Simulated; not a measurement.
# Zr2Te2Sb2, HSE06: a self-consistent calculation at fixed positions

Program: an electronic-structure code (development build), plane waves with its own PAW datasets. The cell is a known structure type with other elements put in, then strained and with its atoms displaced. It was generated, and needn't be a real material.

## Input

Lengths are in Å, energies in eV and positions fractional. Keys for the starting density, mixing and convergence are left out.

```yaml
crystal:
  lattice:
    - [3.949246, 0.066861, 0.076738]
    - [0.066861, 4.018352, 0.018801]
    - [0.168545, 0.041295, 8.825282]
  atoms:
    - { symbol: Zr, position: [0.996614, 0.486044, 0.272626] }
    - { symbol: Zr, position: [0.496977, 0.008771, 0.751363] }
    - { symbol: Te, position: [0.091142, 0.533808, 0.624978] }
    - { symbol: Te, position: [0.417306, 0.95258, 0.390209] }
    - { symbol: Sb, position: [0.023212, 0.07332, 0.973227] }
    - { symbol: Sb, position: [0.478857, 0.600928, 0.000225] }
kpoints:
  mp_grid: { grid: [3, 3, 1], shift: [0, 0, 0] }
magnetization:
  spin_polarized: false
scf:
  occupations: { method: fermi_dirac }
hamiltonian:
  pseudopotentials: { kind: paw }
  xc: hse06
basis:
  ecutwfc: 420
```

## Result

The hybrid ran on the mesh above. Its free energy and density were then corrected to a 5×5×2 mesh, by adding the change that a PBE run showed between the two meshes.

- Free energy: -35320.1608 eV per cell, -5886.6935 eV per atom (its zero depends on the PAW datasets)
- Valence electrons: 86
- k-points at the start of the run: 5
- Spin: not polarised

Electrons near each atom are the smooth valence density's integral over a sphere (radii in Å: Zr 1.40, Te 1.40, Sb 1.40). The spheres may overlap, only waves up to 11 Å⁻¹ are summed, and the values aren't ionic charges.

| Atom | Electrons |
|---|---|
| Zr 1 | 9.92 |
| Zr 2 | 10.18 |
| Te 3 | 14.28 |
| Te 4 | 14.29 |
| Sb 5 | 13.47 |
| Sb 6 | 13.42 |

Long-wave Fourier components of the smooth valence density, as its integral over the cell times exp(-iG·r), in electrons:

| h k l | d, Å | Re | Im |
|---|---|---|---|
| 0 0 1 | 8.820 | 4.23 | 3.49 |
| 0 0 2 | 4.410 | 8.19 | 6.01 |
| 0 1 0 | 4.016 | 0.83 | 6.35 |
| 1 0 0 | 3.945 | -0.41 | -15.0 |
| 0 1 1 | 3.667 | 2.35 | -0.85 |
| 1 0 1 | 3.654 | 0.83 | 5.50 |
| 0 1 -1 | 3.644 | 0.46 | -4.05 |
| 1 0 -1 | 3.551 | -1.68 | 5.39 |
| 1 0 2 | 2.998 | -1.88 | -14.7 |
| 0 1 2 | 2.982 | 2.47 | 21.9 |
| 0 1 -2 | 2.957 | 1.06 | -16.2 |
| 0 0 3 | 2.940 | 29.3 | 2.08 |
| 1 0 -2 | 2.886 | -1.62 | 8.09 |
| 1 1 0 | 2.863 | -9.09 | -9.62 |

This state isn't known to be the ground state.
